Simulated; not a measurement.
# Cl6Os4, PBE: a self-consistent calculation at fixed positions

Program: an electronic-structure code (development build), plane waves with its own PAW datasets. The cell is a known structure type with other elements put in, at an estimated volume. It was generated, and needn't be a real material.

## Input

Lengths are in Å, energies in eV and positions fractional. Keys for the starting density, mixing and convergence are left out.

```yaml
crystal:
  lattice:
    - [0.0, 3.58833, 0.0]
    - [7.0159, -1.794165, 0.0]
    - [-2.667221, 1.794165, -8.304133]
  atoms:
    - { symbol: Cl, position: [0.65905, 0.80645, 0.48835] }
    - { symbol: Cl, position: [0.34095, 0.19355, 0.51165] }
    - { symbol: Cl, position: [0.76925, 0.65605, 0.11755] }
    - { symbol: Cl, position: [0.23075, 0.34395, 0.88245] }
    - { symbol: Os, position: [0.40983, 0.76774, 0.94808] }
    - { symbol: Os, position: [0.59017, 0.23226, 0.05192] }
    - { symbol: Cl, position: [0.95035, 0.63169, 0.73099] }
    - { symbol: Cl, position: [0.04965, 0.36831, 0.26901] }
    - { symbol: Os, position: [0.1369, 0.98072, 0.70692] }
    - { symbol: Os, position: [0.8631, 0.01928, 0.29308] }
kpoints:
  mp_grid: { grid: [5, 3, 2], shift: [0.5, 0.5, 0.0] }
magnetization:
  spin_polarized: false
scf:
  occupations: { method: fermi_dirac, width: 0.0371 }
  lower_state_search: "off"
hamiltonian:
  pseudopotentials: { kind: paw }
  xc: pbe
basis:
  ecutwfc: 420
```

## Result

- Free energy: -52003.9295 eV per cell, -5200.3930 eV per atom (its zero depends on the PAW datasets)
- Energy extrapolated to zero smearing: -52003.8954 eV per cell
- Valence electrons: 106
- k-points at the start of the run: 16
- Spin: not polarised

Electrons near each atom are the smooth valence density's integral over a sphere (radii in Å: Cl 1.28, Os 1.40). The spheres may overlap, only waves up to 11 Å⁻¹ are summed, and the values aren't ionic charges.

| Atom | Electrons |
|---|---|
| Cl 1 | 6.19 |
| Cl 2 | 6.19 |
| Cl 3 | 6.22 |
| Cl 4 | 6.22 |
| Os 5 | 14.34 |
| Os 6 | 14.34 |
| Cl 7 | 6.20 |
| Cl 8 | 6.20 |
| Os 9 | 14.35 |
| Os 10 | 14.35 |

Long-wave Fourier components of the smooth valence density, as its integral over the cell times exp(-iG·r), in electrons:

| h k l | d, Å | Re | Im |
|---|---|---|---|
| 0 0 1 | 8.304 | 15.2 | 0.00 |
| 0 1 0 | 6.680 | 20.5 | 0.00 |
| 0 1 -1 | 6.215 | 0.88 | 0.00 |
| 0 1 1 | 4.567 | -22.4 | 0.00 |
| 0 0 2 | 4.152 | -0.26 | 0.00 |
| 0 1 -2 | 4.139 | -4.27 | 0.00 |
| 0 2 -1 | 3.490 | -17.4 | 0.00 |
| 1 0 0 | 3.448 | 0.26 | 0.00 |
| 1 -1 1 | 3.448 | 0.26 | 0.00 |
| 0 2 0 | 3.340 | -9.41 | 0.00 |
| 1 -1 0 | 3.340 | 5.86 | 0.00 |
| 1 0 1 | 3.340 | 5.86 | 0.00 |
| 0 1 2 | 3.124 | -11.4 | 0.00 |
| 0 2 -2 | 3.108 | -25.9 | 0.00 |

This state isn't known to be the ground state.
